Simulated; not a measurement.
# Ti4Ge4Nd4, a composed functional: a self-consistent calculation at fixed positions

Program: an electronic-structure code (development build), plane waves with its own PAW datasets. The cell is a slab in vacuum. It was generated, and needn't be a real material.

## Input

Lengths are in Å, energies in eV and positions fractional. Keys for the starting density, mixing and convergence are left out.

```yaml
crystal:
  lattice:
    - [9.380998, 0.0, 0.0]
    - [-0.012119, 8.023615, 0.0]
    - [0.0, 0.0, 20.01209917]
  atoms:
    - { symbol: Ti, position: [0.349693, 0.990482, 0.42540178] }
    - { symbol: Ti, position: [0.75267, 0.999381, 0.52445605] }
    - { symbol: Ti, position: [0.060458, 0.983834, 0.47878892] }
    - { symbol: Ti, position: [0.45295, 0.024564, 0.57320626] }
    - { symbol: Ge, position: [0.55129, 0.221792, 0.47118917] }
    - { symbol: Ge, position: [0.94131, 0.235123, 0.57525695] }
    - { symbol: Ge, position: [0.84374, 0.771647, 0.43203367] }
    - { symbol: Ge, position: [0.253716, 0.796786, 0.53188511] }
    - { symbol: Nd, position: [0.549748, 0.673444, 0.48153647] }
    - { symbol: Nd, position: [0.950575, 0.651416, 0.57452724] }
    - { symbol: Nd, position: [0.847723, 0.358499, 0.42474305] }
    - { symbol: Nd, position: [0.261506, 0.34283, 0.53037877] }
kpoints:
  mp_grid: { grid: [2, 3, 1], shift: [0.5, 0.5, 0.0] }
magnetization:
  spin_polarized: false
scf:
  occupations: { method: fermi_dirac }
  lower_state_search: "off"
hamiltonian:
  pseudopotentials: { kind: paw }
  xc: { exchange: pbe, correlation: lda }
efield:
  axis: 3
  dipole_correction: true
basis:
  ecutwfc: 420
```

## Result

- Free energy: -57002.3023 eV per cell, -4750.1919 eV per atom (its zero depends on the PAW datasets)
- Energy extrapolated to zero smearing: -57001.0493 eV per cell
- Valence electrons: 160
- k-points at the start of the run: 3
- Spin: not polarised

Electrons near each atom are the smooth valence density's integral over a sphere (radii in Å: Ti 1.40, Ge 1.40, Nd 1.40). The spheres may overlap, only waves up to 11 Å⁻¹ are summed, and the values aren't ionic charges.

| Atom | Electrons |
|---|---|
| Ti 1 | 10.61 |
| Ti 2 | 10.65 |
| Ti 3 | 10.66 |
| Ti 4 | 10.64 |
| Ge 5 | 12.92 |
| Ge 6 | 12.77 |
| Ge 7 | 12.88 |
| Ge 8 | 12.97 |
| Nd 9 | 11.54 |
| Nd 10 | 11.51 |
| Nd 11 | 11.49 |
| Nd 12 | 11.51 |

Long-wave Fourier components of the smooth valence density, as the integral over the cell of the density times exp(-iG·r), in electrons:

| h k l | d, Å | Re | Im |
|---|---|---|---|
| 0 0 1 | 20.012 | -148 | 1.95 |
| 0 0 2 | 10.006 | 117 | -3.34 |
| 1 0 0 | 9.381 | 6.65 | 7.07 |
| 1 0 1 | 8.494 | 2.13 | -0.55 |
| 1 0 -1 | 8.494 | -11.1 | -10.5 |
| 0 1 0 | 8.024 | 26.0 | 0.83 |
| 0 1 1 | 7.447 | -22.3 | -1.25 |
| 0 1 -1 | 7.447 | -27.1 | -1.16 |
| 1 0 2 | 6.844 | -13.3 | -7.28 |
| 1 0 -2 | 6.844 | 10.9 | 10.2 |
| 0 0 3 | 6.671 | -75.3 | 3.87 |
| 0 1 2 | 6.260 | 16.8 | 2.23 |
| 0 1 -2 | 6.260 | 25.0 | 2.09 |
| 1 -1 0 | 6.102 | -13.4 | -12.8 |

This state isn't known to be the ground state. Spin polarisation was switched off, and a magnetic state may lie much lower.
